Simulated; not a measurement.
# SnCH4, a composed functional: a self-consistent calculation at fixed positions

Program: an electronic-structure code (development build), plane waves with its own PAW datasets. The system is an isolated atom, molecule or cluster in a periodic box.

## Input

Lengths are in Å, energies in eV and positions fractional. Keys for the starting density, mixing and convergence are left out.

```yaml
crystal:
  lattice:
    - [13.227011, 0.0, 0.0]
    - [0.0, 12.49908, 0.0]
    - [0.0, 0.0, 13.010108]
  atoms:
    - { symbol: Sn, position: [0.496673729, 0.457895865, 0.53417621] }
    - { symbol: C, position: [0.456860796, 0.565532242, 0.437105083] }
    - { symbol: H, position: [0.620211966, 0.421356913, 0.538978366] }
    - { symbol: H, position: [0.412596557, 0.401906448, 0.613880181] }
    - { symbol: H, position: [0.509939518, 0.598093552, 0.386119819] }
    - { symbol: H, position: [0.379788034, 0.584935913, 0.432932348] }
kpoints:
  mp_grid: { grid: [1, 1, 1], shift: [0.0, 0.0, 0.0] }
magnetization:
  spin_polarized: false
scf:
  occupations: { method: fermi_dirac }
  lower_state_search: "off"
hamiltonian:
  pseudopotentials: { kind: paw }
  xc: { exchange: { rpbe: 0.31, rpw86: 0.69 }, correlation: pbe }
basis:
  ecutwfc: 420
```

## Result

- Free energy: -6376.1358 eV per cell, -1062.6893 eV per atom (its zero depends on the PAW datasets)
- Energy extrapolated to zero smearing: -6376.1358 eV per cell
- Valence electrons: 22
- k-points at the start of the run: 1
- Spin: not polarised

Electrons near each atom are the smooth valence density's integral over a sphere (radii in Å: Sn 1.40, C 1.06, H 0.66). The spheres may overlap, only waves up to 11 Å⁻¹ are summed, and the values aren't ionic charges.

| Atom | Electrons |
|---|---|
| Sn 1 | 12.68 |
| C 2 | 4.28 |
| H 3 | 0.66 |
| H 4 | 0.67 |
| H 5 | 0.92 |
| H 6 | 0.92 |

Long-wave Fourier components of the smooth valence density, as its integral over the cell times exp(-iG·r), in electrons:

| h k l | d, Å | Re | Im |
|---|---|---|---|
| 1 0 0 | 13.227 | -20.5 | -1.80 |
| 0 0 1 | 13.010 | -20.1 | 1.17 |
| 0 1 0 | 12.499 | -19.8 | -1.88 |
| 1 0 1 | 9.275 | 18.3 | 0.38 |
| 1 0 -1 | 9.275 | 19.2 | 2.61 |
| 1 1 0 | 9.085 | 19.2 | 3.32 |
| 1 -1 0 | 9.085 | 17.9 | -0.22 |
| 0 1 1 | 9.013 | 20.5 | 0.70 |
| 0 1 -1 | 9.013 | 15.8 | 3.01 |
| 1 1 1 | 7.449 | -19.4 | -2.34 |
| 1 1 -1 | 7.449 | -16.0 | -3.78 |
| 1 -1 1 | 7.449 | -13.9 | 1.97 |
| 1 -1 -1 | 7.449 | -18.8 | -1.03 |
| 2 0 0 | 6.614 | 16.7 | 3.15 |

This state isn't known to be the ground state.
